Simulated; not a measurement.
# Ca5SrN2P2, r2SCAN: a self-consistent calculation at fixed positions

Program: an electronic-structure code (development build), plane waves with its own PAW datasets. The cell is a crystal's, with a point defect. It was generated, and needn't be a real material.

## Input

Lengths are in Å, energies in eV and positions fractional. Keys for the starting density, mixing and convergence are left out.

```yaml
crystal:
  lattice:
    - [4.829296, -0.021684, -4.839756]
    - [-0.011414, 4.847346, 0.010269]
    - [4.826728, -0.001145, 4.837188]
  atoms:
    - { symbol: Ca, position: [0.256406, 0.483196, 0.748257] }
    - { symbol: Ca, position: [0.729436, 0.482685, 0.258865] }
    - { symbol: Ca, position: [0.008711, 0.999712, 0.486092] }
    - { symbol: Ca, position: [0.521503, 0.975461, 0.004635] }
    - { symbol: Ca, position: [0.232856, 0.509819, 0.260231] }
    - { symbol: Sr, position: [0.751305, 0.464265, 0.751733] }
    - { symbol: "N", position: [0.996921, 0.514647, 0.506054] }
    - { symbol: "N", position: [0.499852, 0.4972, 0.987398] }
    - { symbol: P, position: [0.002776, 0.947587, 0.991656] }
    - { symbol: P, position: [0.492817, 0.02684, 0.469593] }
kpoints:
  mp_grid: { grid: [3, 4, 3], shift: [0.0, 0.0, 0.0] }
magnetization:
  spin_polarized: false
scf:
  occupations: { method: fermi_dirac }
  lower_state_search: "off"
hamiltonian:
  pseudopotentials: { kind: paw }
  xc: r2scan
basis:
  ecutwfc: 500
```

## Result

- Free energy: -14962.4844 eV per cell, -1496.2484 eV per atom (its zero depends on the PAW datasets)
- Energy extrapolated to zero smearing: -14962.4841 eV per cell
- Valence electrons: 80
- k-points at the start of the run: 19
- Spin: not polarised

Electrons near each atom are the smooth valence density's integral over a sphere (radii in Å: Ca 1.40, Sr 1.40, N 1.02, P 1.39). The spheres may overlap, only waves up to 11 Å⁻¹ are summed, and the values aren't ionic charges.

| Atom | Electrons |
|---|---|
| Ca 1 | 8.51 |
| Ca 2 | 8.49 |
| Ca 3 | 8.49 |
| Ca 4 | 8.51 |
| Ca 5 | 8.50 |
| Sr 6 | 8.21 |
| N 7 | 4.84 |
| N 8 | 4.83 |
| P 9 | 4.27 |
| P 10 | 4.31 |

Long-wave Fourier components of the smooth valence density, as its integral over the cell times exp(-iG·r), in electrons:

| h k l | d, Å | Re | Im |
|---|---|---|---|
| 1 0 0 | 6.837 | -0.38 | 0.16 |
| 0 0 1 | 6.833 | -0.90 | -1.32 |
| 0 1 0 | 4.847 | -16.8 | -0.62 |
| 1 0 -1 | 4.838 | -17.7 | 1.49 |
| 1 0 1 | 4.828 | -16.8 | 1.84 |
| 1 -1 0 | 3.966 | -1.26 | 0.02 |
| 0 1 -1 | 3.954 | -0.95 | 2.96 |
| 0 1 1 | 3.953 | 2.33 | 1.12 |
| 1 1 0 | 3.942 | 2.03 | 2.25 |
| 1 -1 -1 | 3.432 | 1.58 | 1.09 |
| 1 -1 1 | 3.429 | -0.43 | 2.98 |
| 2 0 0 | 3.418 | 1.40 | -4.35 |
| 1 1 -1 | 3.417 | 1.06 | 0.28 |
| 0 0 2 | 3.417 | 1.04 | 3.66 |

This state isn't known to be the ground state.
